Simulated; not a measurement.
# S2COH, r2SCAN: a self-consistent calculation at fixed positions

Program: an electronic-structure code (development build), plane waves with its own PAW datasets. The system is an isolated atom, molecule or cluster in a periodic box.

## Input

Lengths are in Å, energies in eV and positions fractional. Keys for the starting density, mixing and convergence are left out.

```yaml
crystal:
  lattice:
    - [11.72691, 0.0, 0.0]
    - [0.0, 12.281628, 0.0]
    - [0.0, 0.0, 13.221756]
  atoms:
    - { symbol: S, position: [0.51387676, 0.446005325, 0.360853605] }
    - { symbol: S, position: [0.537765283, 0.5883171, 0.451044742] }
    - { symbol: C, position: [0.51389286, 0.518467798, 0.575939273], spin: 1.0 }
    - { symbol: O, position: [0.589939601, 0.512815975, 0.639146395] }
    - { symbol: H, position: [0.410060399, 0.4116829, 0.401399981] }
kpoints:
  mp_grid: { grid: [1, 1, 1], shift: [0.0, 0.0, 0.0] }
magnetization:
  spin_polarized: true
scf:
  occupations: { method: fermi_dirac }
hamiltonian:
  pseudopotentials: { kind: paw }
  xc: r2scan
basis:
  ecutwfc: 500
```

## Result

- Free energy: -2644.1765 eV per cell, -528.8353 eV per atom (its zero depends on the PAW datasets)
- Energy extrapolated to zero smearing: -2644.1763 eV per cell
- Valence electrons: 23
- k-points at the start of the run: 1
- Spin: collinear
- Total spin moment of the cell: about 1.0 μB

Electrons near each atom are the smooth valence density's integral over a sphere (radii in Å: S 1.32, C 1.06, O 0.95, H 0.66). The spheres may overlap, only waves up to 11 Å⁻¹ are summed, and the values aren't ionic charges. The spin moments are the program's own, from other spheres that don't overlap.

| Atom | Electrons | Spin moment, μB |
|---|---|---|
| S 1 | 5.42 | 0.00 |
| S 2 | 5.38 | 0.15 |
| C 3 | 4.47 | 0.12 |
| O 4 | 5.86 | 0.13 |
| H 5 | 0.71 | 0.00 |

Long-wave Fourier components of the smooth valence density, as its integral over the cell times exp(-iG·r), in electrons:

| h k l | d, Å | Re | Im |
|---|---|---|---|
| 0 0 1 | 13.222 | -17.1 | -0.33 |
| 0 1 0 | 12.282 | -20.7 | 1.53 |
| 1 0 0 | 11.727 | -20.7 | 4.88 |
| 0 1 1 | 8.998 | 14.0 | -2.22 |
| 0 1 -1 | 8.998 | 16.6 | -1.48 |
| 1 0 1 | 8.773 | 13.4 | -2.71 |
| 1 0 -1 | 8.773 | 17.5 | -4.17 |
| 1 1 0 | 8.482 | 17.7 | -5.92 |
| 1 -1 0 | 8.482 | 19.6 | -3.19 |
| 1 1 1 | 7.139 | -9.68 | 4.75 |
| 1 1 -1 | 7.139 | -16.2 | 4.96 |
| 1 -1 1 | 7.139 | -13.7 | 1.44 |
| 1 -1 -1 | 7.139 | -15.6 | 1.55 |
| 0 0 2 | 6.611 | 4.44 | 0.28 |

This state isn't known to be the ground state.
